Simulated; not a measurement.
# ZnBr2SeO2Gd2, PBEsol: a self-consistent calculation at fixed positions

Program: an electronic-structure code (development build), plane waves with its own PAW datasets. The cell is a stack of two films. It was generated, and needn't be a real material.

## Input

Lengths are in Å, energies in eV and positions fractional. Keys for the starting density, mixing and convergence are left out.

```yaml
crystal:
  lattice:
    - [3.950819, -0.075377, -0.028275]
    - [-1.910129, -3.359474, -0.058298]
    - [-0.101832, 0.301236, 14.015685]
  atoms:
    - { symbol: Zn, position: [0.117393, 0.719244, 0.217041] }
    - { symbol: Br, position: [0.776706, 0.006282, 0.120275] }
    - { symbol: Br, position: [0.408439, 0.338809, 0.320398] }
    - { symbol: Se, position: [0.118692, 0.188926, 0.564874] }
    - { symbol: O, position: [0.800189, 0.538651, 0.848225] }
    - { symbol: O, position: [0.461665, 0.864711, 0.737334] }
    - { symbol: Gd, position: [0.825345, 0.548963, 0.695959] }
    - { symbol: Gd, position: [0.470202, 0.891914, 0.885072] }
kpoints:
  mp_grid: { grid: [5, 5, 2], shift: [0.0, 0.0, 0.5] }
magnetization:
  spin_polarized: false
scf:
  occupations: { method: fermi_dirac }
  lower_state_search: "off"
hamiltonian:
  pseudopotentials: { kind: paw }
  xc: pbesol
basis:
  ecutwfc: 420
```

## Result

- Free energy: -33751.3632 eV per cell, -4218.9204 eV per atom (its zero depends on the PAW datasets)
- Energy extrapolated to zero smearing: -33750.6101 eV per cell
- Valence electrons: 90
- k-points at the start of the run: 25
- Spin: not polarised

Electrons near each atom are the smooth valence density's integral over a sphere (radii in Å: Zn 1.40, Br 1.40, Se 1.40, O 0.95, Gd 1.40). The spheres may overlap, only waves up to 11 Å⁻¹ are summed, and the values aren't ionic charges.

| Atom | Electrons |
|---|---|
| Zn 1 | 11.03 |
| Br 2 | 6.09 |
| Br 3 | 6.03 |
| Se 4 | 14.86 |
| O 5 | 5.68 |
| O 6 | 5.68 |
| Gd 7 | 16.00 |
| Gd 8 | 16.11 |

Long-wave Fourier components of the smooth valence density, as its integral over the cell times exp(-iG·r), in electrons:

| h k l | d, Å | Re | Im |
|---|---|---|---|
| 0 0 1 | 14.005 | 0.13 | 22.8 |
| 0 0 2 | 7.003 | -21.3 | -6.27 |
| 0 0 3 | 4.668 | -8.85 | 18.8 |
| 0 0 4 | 3.501 | -7.15 | 3.77 |
| 1 0 0 | 3.470 | 3.47 | -0.67 |
| 1 0 -1 | 3.395 | -1.03 | 14.0 |
| 0 1 0 | 3.393 | 0.80 | 10.4 |
| 1 -1 0 | 3.358 | -9.44 | -6.32 |
| 1 0 1 | 3.342 | -26.7 | 0.23 |
| 0 1 -1 | 3.330 | 8.80 | 19.8 |
| 1 -1 1 | 3.273 | -16.7 | -2.44 |
| 0 1 1 | 3.266 | 3.63 | 14.9 |
| 1 -1 -1 | 3.258 | -20.7 | 6.64 |
| 1 0 -2 | 3.151 | 0.05 | 16.1 |

This state isn't known to be the ground state.
